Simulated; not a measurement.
# Ag4Na2, a composed functional: a self-consistent calculation at fixed positions

Program: an electronic-structure code (development build), plane waves with its own PAW datasets. The cell is a known structure type with other elements put in, at an estimated volume, with no exact symmetry. It was generated, and needn't be a real material.

## Input

Lengths are in Å, energies in eV and positions fractional. Keys for the starting density, mixing and convergence are left out.

```yaml
crystal:
  lattice:
    - [0.00988452, 4.0552816, 4.14641496]
    - [4.02279479, 0.01982359, 4.13647489]
    - [4.06007942, 4.08262717, -0.01746104]
  atoms:
    - { symbol: Ag, position: [0.634711, 0.61987, 0.641803] }
    - { symbol: Ag, position: [0.121851, 0.635423, 0.631639] }
    - { symbol: Ag, position: [0.604082, 0.648354, 0.100516] }
    - { symbol: Ag, position: [0.644237, 0.056238, 0.67374] }
    - { symbol: Na, position: [0.983667, 0.030296, 0.954232] }
    - { symbol: Na, position: [0.226762, 0.271262, 0.237358] }
kpoints:
  mp_grid: { grid: [4, 4, 4], shift: [0.0, 0.5, 0.0] }
magnetization:
  spin_polarized: false
scf:
  occupations: { method: methfessel_paxton, width: 0.2135 }
  lower_state_search: "off"
hamiltonian:
  pseudopotentials: { kind: paw }
  xc: { exchange: r2scan, correlation: pbesol }
basis:
  ecutwfc: 500
```

## Result

- Free energy: -33430.2024 eV per cell, -5571.7004 eV per atom (its zero depends on the PAW datasets)
- Energy extrapolated to zero smearing: -33430.2027 eV per cell
- Valence electrons: 94
- k-points at the start of the run: 32
- Spin: not polarised

Electrons near each atom are the smooth valence density's integral over a sphere (radii in Å: Ag 1.40, Na 1.40). The spheres may overlap, only waves up to 11 Å⁻¹ are summed, and the values aren't ionic charges.

| Atom | Electrons |
|---|---|
| Ag 1 | 18.08 |
| Ag 2 | 18.07 |
| Ag 3 | 18.14 |
| Ag 4 | 18.19 |
| Na 5 | 8.25 |
| Na 6 | 8.22 |

Long-wave Fourier components of the smooth valence density, as its integral over the cell times exp(-iG·r), in electrons:

| h k l | d, Å | Re | Im |
|---|---|---|---|
| 0 0 1 | 4.744 | -7.35 | 23.5 |
| 1 1 1 | 4.718 | -13.6 | -15.5 |
| 1 0 0 | 4.701 | -12.8 | 16.3 |
| 0 1 0 | 4.686 | -10.2 | 21.1 |
| 1 1 0 | 4.150 | -4.63 | -1.49 |
| 1 0 1 | 4.059 | -13.0 | 2.12 |
| 0 1 1 | 4.036 | -4.70 | 1.11 |
| 0 1 -1 | 2.904 | 15.9 | -7.64 |
| 1 0 -1 | 2.903 | 12.8 | 1.58 |
| 2 1 1 | 2.899 | 12.4 | 8.58 |
| 1 2 1 | 2.884 | 14.1 | -6.12 |
| 1 1 2 | 2.879 | 12.4 | -1.67 |
| 1 -1 0 | 2.845 | 13.8 | 11.2 |
| 1 1 -1 | 2.500 | 21.6 | -19.7 |

This state isn't known to be the ground state.
